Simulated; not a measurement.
# Ir4Sn4, r2SCAN: a self-consistent calculation at fixed positions

Program: an electronic-structure code (development build), plane waves with its own PAW datasets. The cell is a crystal's, with a point defect. It was generated, and needn't be a real material.

## Input

Lengths are in Å, energies in eV and positions fractional. Keys for the starting density, mixing and convergence are left out.

```yaml
crystal:
  lattice:
    - [6.03849, 3.534875, 0.062408]
    - [-1.987799, 3.491521, -0.007169]
    - [0.049211, 0.016702, 5.697437]
  atoms:
    - { symbol: Ir, position: [0.003043, 0.023588, 0.993157] }
    - { symbol: Sn, position: [0.515235, 0.465964, 0.981415] }
    - { symbol: Ir, position: [0.002237, 0.960163, 0.508496] }
    - { symbol: Ir, position: [0.518493, 0.542269, 0.51439] }
    - { symbol: Sn, position: [0.122784, 0.472089, 0.217235] }
    - { symbol: Sn, position: [0.641274, 0.955434, 0.217436] }
    - { symbol: Sn, position: [0.315039, 0.022936, 0.777821] }
    - { symbol: Ir, position: [0.833365, 0.533918, 0.740015] }
kpoints:
  mp_grid: { grid: [3, 5, 3], shift: [0.0, 0.0, 0.5] }
magnetization:
  spin_polarized: false
scf:
  occupations: { method: fermi_dirac }
  lower_state_search: "off"
hamiltonian:
  pseudopotentials: { kind: paw }
  xc: r2scan
basis:
  ecutwfc: 500
```

## Result

- Free energy: -71944.8057 eV per cell, -8993.1007 eV per atom (its zero depends on the PAW datasets)
- Energy extrapolated to zero smearing: -71944.7091 eV per cell
- Valence electrons: 124
- k-points at the start of the run: 23
- Spin: not polarised

Electrons near each atom are the smooth valence density's integral over a sphere (radii in Å: Ir 1.40, Sn 1.40). The spheres may overlap, only waves up to 11 Å⁻¹ are summed, and the values aren't ionic charges.

| Atom | Electrons |
|---|---|
| Ir 1 | 16.27 |
| Sn 2 | 12.76 |
| Ir 3 | 16.01 |
| Ir 4 | 16.04 |
| Sn 5 | 12.52 |
| Sn 6 | 12.51 |
| Sn 7 | 12.52 |
| Ir 8 | 15.98 |

Long-wave Fourier components of the smooth valence density, as the integral over the cell of the density times exp(-iG·r), in electrons:

| h k l | d, Å | Re | Im |
|---|---|---|---|
| 1 0 0 | 6.996 | 6.89 | 5.31 |
| 0 0 1 | 5.697 | 3.01 | 7.15 |
| 1 0 1 | 4.457 | 0.48 | -2.47 |
| 1 0 -1 | 4.379 | 2.97 | -3.18 |
| 0 1 0 | 4.017 | 0.15 | 4.65 |
| 1 1 0 | 3.502 | 14.5 | -8.38 |
| 2 0 0 | 3.498 | 29.3 | -6.91 |
| 1 -1 0 | 3.466 | 27.3 | -6.38 |
| 0 1 -1 | 3.289 | 4.57 | -6.49 |
| 0 1 1 | 3.277 | 3.97 | -12.0 |
| 2 0 1 | 3.005 | -32.4 | -8.48 |
| 1 1 1 | 2.991 | 19.2 | 6.68 |
| 1 -1 1 | 2.977 | 27.4 | 7.34 |
| 1 1 -1 | 2.976 | -27.2 | -3.17 |

This state isn't known to be the ground state.
